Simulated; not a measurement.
# Ga3Mg3Ce3, PBE: a self-consistent calculation at fixed positions

Program: an electronic-structure code (development build), plane waves with its own PAW datasets. The cell is strained, with displaced atoms. It was generated, and needn't be a real material.

## Input

Lengths are in Å, energies in eV and positions fractional. Keys for the starting density, mixing and convergence are left out.

```yaml
crystal:
  lattice:
    - [3.802133, 6.725663, 0.065123]
    - [-3.705165, 6.669679, -0.006057]
    - [0.043009, 0.020605, 4.393155]
  atoms:
    - { symbol: Ga, position: [0.016828, 0.993898, 0.994977] }
    - { symbol: Ga, position: [0.31798, 0.339639, 0.507185] }
    - { symbol: Ga, position: [0.658523, 0.670732, 0.502635] }
    - { symbol: Mg, position: [0.750944, 0.253797, 0.499841] }
    - { symbol: Mg, position: [0.243115, 0.01178, 0.49066] }
    - { symbol: Mg, position: [0.012876, 0.747226, 0.50277] }
    - { symbol: Ce, position: [0.423826, 0.580549, 0.010062] }
    - { symbol: Ce, position: [0.589118, 0.994303, 0.995997] }
    - { symbol: Ce, position: [0.999362, 0.442031, 0.001748] }
kpoints:
  mp_grid: { grid: [3, 3, 4], shift: [0.5, 0.5, 0.0] }
magnetization:
  spin_polarized: true
scf:
  occupations: { method: fermi_dirac }
hamiltonian:
  pseudopotentials: { kind: paw }
  xc: pbe
basis:
  ecutwfc: 420
```

## Result

- Free energy: -36850.5966 eV per cell, -4094.5107 eV per atom (its zero depends on the PAW datasets)
- Energy extrapolated to zero smearing: -36850.2554 eV per cell
- Valence electrons: 105
- k-points at the start of the run: 19
- Spin: collinear
- Total spin moment of the cell: about 2.8 μB

Electrons near each atom are the smooth valence density's integral over a sphere (radii in Å: Ga 1.40, Mg 1.40, Ce 1.40). The spheres may overlap, only waves up to 11 Å⁻¹ are summed, and the values aren't ionic charges. The spin moments are the program's own, from other spheres that don't overlap.

| Atom | Electrons | Spin moment, μB |
|---|---|---|
| Ga 1 | 12.01 | -0.02 |
| Ga 2 | 12.10 | -0.01 |
| Ga 3 | 12.09 | -0.01 |
| Mg 4 | 8.93 | 0.01 |
| Mg 5 | 8.95 | 0.01 |
| Mg 6 | 8.99 | 0.01 |
| Ce 7 | 9.33 | 0.79 |
| Ce 8 | 9.32 | 0.85 |
| Ce 9 | 9.35 | 0.77 |

Long-wave Fourier components of the smooth valence density, as its integral over the cell times exp(-iG·r), in electrons:

| h k l | d, Å | Re | Im |
|---|---|---|---|
| 1 1 0 | 6.697 | 1.30 | -0.51 |
| 1 0 0 | 6.589 | 2.85 | -2.13 |
| 0 1 0 | 6.507 | 0.73 | 1.77 |
| 0 0 1 | 4.392 | -13.4 | 0.30 |
| 2 1 0 | 3.862 | 15.5 | 5.26 |
| 1 2 0 | 3.813 | 15.5 | -4.85 |
| 1 -1 0 | 3.753 | 15.2 | -3.96 |
| 1 0 1 | 3.691 | 6.76 | 1.01 |
| 1 1 1 | 3.688 | 6.65 | 0.21 |
| 0 1 -1 | 3.662 | 7.77 | 1.53 |
| 1 1 -1 | 3.658 | 8.47 | 1.13 |
| 0 1 1 | 3.620 | 8.17 | 1.69 |
| 1 0 -1 | 3.619 | 7.50 | 0.40 |
| 2 2 0 | 3.349 | 5.11 | -2.46 |

This state isn't known to be the ground state. An open f shell has many self-consistent states, and a run often ends in a higher one.
